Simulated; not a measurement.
# SeS4, r2SCAN: a self-consistent calculation at fixed positions

Program: an electronic-structure code (development build), plane waves with its own PAW datasets. The system is an isolated atom, molecule or cluster in a periodic box.

## Input

Lengths are in Å, energies in eV and positions fractional. Keys for the starting density, mixing and convergence are left out.

```yaml
crystal:
  lattice:
    - [13.299306, 0.0, 0.0]
    - [0.0, 13.238141, 0.0]
    - [0.0, 0.0, 13.227551]
  atoms:
    - { symbol: Se, position: [0.489666292, 0.475781815, 0.53028832] }
    - { symbol: S, position: [0.429666483, 0.615674302, 0.509459947] }
    - { symbol: S, position: [0.515612714, 0.408610519, 0.384633383] }
    - { symbol: S, position: [0.382558134, 0.384325698, 0.607562567] }
    - { symbol: S, position: [0.617441866, 0.479565213, 0.615366617] }
kpoints:
  mp_grid: { grid: [1, 1, 1], shift: [0.0, 0.0, 0.0] }
magnetization:
  spin_polarized: false
scf:
  occupations: { method: fermi_dirac, width: 0.0227 }
  lower_state_search: "off"
hamiltonian:
  pseudopotentials: { kind: paw }
  xc: r2scan
basis:
  ecutwfc: 500
```

## Result

- Free energy: -9095.6434 eV per cell, -1819.1287 eV per atom (its zero depends on the PAW datasets)
- Energy extrapolated to zero smearing: -9095.6003 eV per cell
- Valence electrons: 40
- k-points at the start of the run: 1
- Spin: not polarised

Electrons near each atom are the smooth valence density's integral over a sphere (radii in Å: Se 1.40, S 1.32). The spheres may overlap, only waves up to 11 Å⁻¹ are summed, and the values aren't ionic charges.

| Atom | Electrons |
|---|---|
| Se 1 | 15.94 |
| S 2 | 5.31 |
| S 3 | 5.15 |
| S 4 | 5.17 |
| S 5 | 5.31 |

Long-wave Fourier components of the smooth valence density, as its integral over the cell times exp(-iG·r), in electrons:

| h k l | d, Å | Re | Im |
|---|---|---|---|
| 1 0 0 | 13.299 | -34.9 | -2.90 |
| 0 1 0 | 13.238 | -34.5 | -6.20 |
| 0 0 1 | 13.228 | -34.1 | 6.86 |
| 1 1 0 | 9.382 | 30.0 | 6.58 |
| 1 -1 0 | 9.382 | 30.6 | -3.78 |
| 1 0 1 | 9.379 | 30.6 | -1.80 |
| 1 0 -1 | 9.379 | 29.6 | 7.79 |
| 0 1 1 | 9.357 | 30.5 | -1.93 |
| 0 1 -1 | 9.357 | 28.5 | 10.4 |
| 1 1 1 | 7.653 | -26.5 | -2.12 |
| 1 1 -1 | 7.653 | -26.1 | -8.49 |
| 1 -1 1 | 7.653 | -25.8 | 7.55 |
| 1 -1 -1 | 7.653 | -26.6 | -3.85 |
| 2 0 0 | 6.650 | 23.4 | 4.74 |

This state isn't known to be the ground state.
